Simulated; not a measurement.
# Li4S8Ga4, a composed functional: a self-consistent calculation at fixed positions

Program: an electronic-structure code (development build), plane waves with its own PAW datasets. The cell is a known structure type with other elements put in, at an estimated volume. It was generated, and needn't be a real material.

## Input

Lengths are in Å, energies in eV and positions fractional. Keys for the starting density, mixing and convergence are left out.

```yaml
crystal:
  lattice:
    - [6.572125, 0.0, 0.0]
    - [0.0, 7.923681, 0.0]
    - [0.0, 0.0, 6.286422]
  atoms:
    - { symbol: Li, position: [0.41, 0.878, 0.118] }
    - { symbol: Li, position: [0.59, 0.122, 0.618] }
    - { symbol: Li, position: [0.09, 0.378, 0.618] }
    - { symbol: Li, position: [0.91, 0.622, 0.118] }
    - { symbol: S, position: [0.9064, 0.6348, 0.5064] }
    - { symbol: S, position: [0.0936, 0.3652, 0.0064] }
    - { symbol: S, position: [0.5936, 0.1348, 0.0064] }
    - { symbol: S, position: [0.4064, 0.8652, 0.5064] }
    - { symbol: S, position: [0.0661, 0.8814, 0.9907] }
    - { symbol: S, position: [0.9339, 0.1186, 0.4907] }
    - { symbol: S, position: [0.4339, 0.3814, 0.4907] }
    - { symbol: S, position: [0.5661, 0.6186, 0.9907] }
    - { symbol: Ga, position: [0.073, 0.8741, 0.6229] }
    - { symbol: Ga, position: [0.927, 0.1259, 0.1229] }
    - { symbol: Ga, position: [0.427, 0.3741, 0.1229] }
    - { symbol: Ga, position: [0.573, 0.6259, 0.6229] }
kpoints:
  mp_grid: { grid: [3, 3, 3], shift: [0.0, 0.0, 0.5] }
magnetization:
  spin_polarized: false
scf:
  occupations: { method: fermi_dirac }
  lower_state_search: "off"
hamiltonian:
  pseudopotentials: { kind: paw }
  xc:
    exchange: { pbe: { weight: 1.0, kappa: 1.242, mu: 0.2131 } }
    correlation: pbesol
basis:
  ecutwfc: 420
```

## Result

- Free energy: -23244.1079 eV per cell, -1452.7567 eV per atom (its zero depends on the PAW datasets)
- Energy extrapolated to zero smearing: -23244.1079 eV per cell
- Valence electrons: 112
- k-points at the start of the run: 8
- Spin: not polarised

Electrons near each atom are the smooth valence density's integral over a sphere (radii in Å: Li 1.40, S 1.32, Ga 1.40). The spheres may overlap, only waves up to 11 Å⁻¹ are summed, and the values aren't ionic charges.

| Atom | Electrons |
|---|---|
| Li 1 | 2.85 |
| Li 2 | 2.85 |
| Li 3 | 2.85 |
| Li 4 | 2.85 |
| S 5 | 5.41 |
| S 6 | 5.41 |
| S 7 | 5.41 |
| S 8 | 5.41 |
| S 9 | 5.43 |
| S 10 | 5.43 |
| S 11 | 5.43 |
| S 12 | 5.43 |
| Ga 13 | 12.24 |
| Ga 14 | 12.24 |
| Ga 15 | 12.24 |
| Ga 16 | 12.24 |

Long-wave Fourier components of the smooth valence density, as its integral over the cell times exp(-iG·r), in electrons:

| h k l | d, Å | Re | Im |
|---|---|---|---|
| 1 1 0 | 5.059 | 24.3 | 0.00 |
| 1 -1 0 | 5.059 | 24.3 | 0.00 |
| 0 1 1 | 4.925 | -18.6 | -18.8 |
| 0 1 -1 | 4.925 | 18.6 | -18.8 |
| 0 2 0 | 3.962 | -0.81 | 0.00 |
| 1 1 1 | 3.941 | 7.18 | 7.67 |
| 1 1 -1 | 3.941 | -7.18 | 7.67 |
| 1 -1 1 | 3.941 | 7.18 | 7.67 |
| 1 -1 -1 | 3.941 | -7.18 | 7.67 |
| 1 2 0 | 3.393 | 33.6 | 0.00 |
| 1 -2 0 | 3.393 | -33.6 | 0.00 |
| 2 0 0 | 3.286 | 39.3 | 0.00 |
| 0 0 2 | 3.143 | 24.7 | -44.0 |
| 2 1 0 | 3.035 | 13.4 | 0.00 |

This state isn't known to be the ground state.
